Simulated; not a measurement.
# Si2LuB2, PBE: a self-consistent calculation at fixed positions

Program: an electronic-structure code (development build), plane waves with its own PAW datasets. The cell is a known structure type with other elements put in, then strained and with its atoms displaced. It was generated, and needn't be a real material.

## Input

Lengths are in Å, energies in eV and positions fractional. Keys for the starting density, mixing and convergence are left out.

```yaml
crystal:
  lattice:
    - [-0.028156, 3.510513, -0.052205]
    - [3.570424, -0.028156, -0.030217]
    - [1.811238, 1.810467, -4.806964]
  atoms:
    - { symbol: Si, position: [0.693544, 0.233487, 0.513835] }
    - { symbol: Si, position: [0.200812, 0.714226, 0.50156] }
    - { symbol: Lu, position: [0.99624, 0.959219, 0.014361] }
    - { symbol: B, position: [0.377153, 0.407362, 0.242676] }
    - { symbol: B, position: [0.641086, 0.634752, 0.752969] }
kpoints:
  mp_grid: { grid: [6, 5, 4], shift: [0.0, 0.5, 0.5] }
magnetization:
  spin_polarized: false
scf:
  occupations: { method: fermi_dirac }
  lower_state_search: "off"
hamiltonian:
  pseudopotentials: { kind: paw }
  xc: pbe
basis:
  ecutwfc: 420
```

## Result

- Free energy: -16314.9277 eV per cell, -3262.9855 eV per atom (its zero depends on the PAW datasets)
- Energy extrapolated to zero smearing: -16314.8971 eV per cell
- Valence electrons: 39
- k-points at the start of the run: 60
- Spin: not polarised

Electrons near each atom are the smooth valence density's integral over a sphere (radii in Å: Si 1.40, Lu 1.40, B 1.15). The spheres may overlap, only waves up to 11 Å⁻¹ are summed, and the values aren't ionic charges.

| Atom | Electrons |
|---|---|
| Si 1 | 4.10 |
| Si 2 | 4.20 |
| Lu 3 | 23.12 |
| B 4 | 2.99 |
| B 5 | 3.05 |

Long-wave Fourier components of the smooth valence density, as its integral over the cell times exp(-iG·r), in electrons:

| h k l | d, Å | Re | Im |
|---|---|---|---|
| 0 0 1 | 4.764 | 16.3 | -1.66 |
| 0 1 1 | 3.362 | 16.2 | 3.37 |
| 1 0 1 | 3.325 | 15.7 | -1.11 |
| 0 1 0 | 3.324 | 15.0 | 4.97 |
| 1 0 0 | 3.262 | 15.8 | 0.53 |
| 1 -1 0 | 2.523 | 15.9 | -3.62 |
| 1 1 1 | 2.482 | 15.9 | 1.94 |
| 0 1 2 | 2.393 | 15.9 | 0.94 |
| 1 0 2 | 2.390 | 15.7 | -2.35 |
| 0 0 2 | 2.382 | 13.3 | -2.79 |
| 0 1 -1 | 2.353 | 14.8 | 4.74 |
| 1 0 -1 | 2.321 | 15.5 | 1.52 |
| 1 -1 1 | 2.238 | 13.9 | -4.29 |
| 1 1 2 | 2.232 | 14.3 | 1.64 |

This state isn't known to be the ground state.
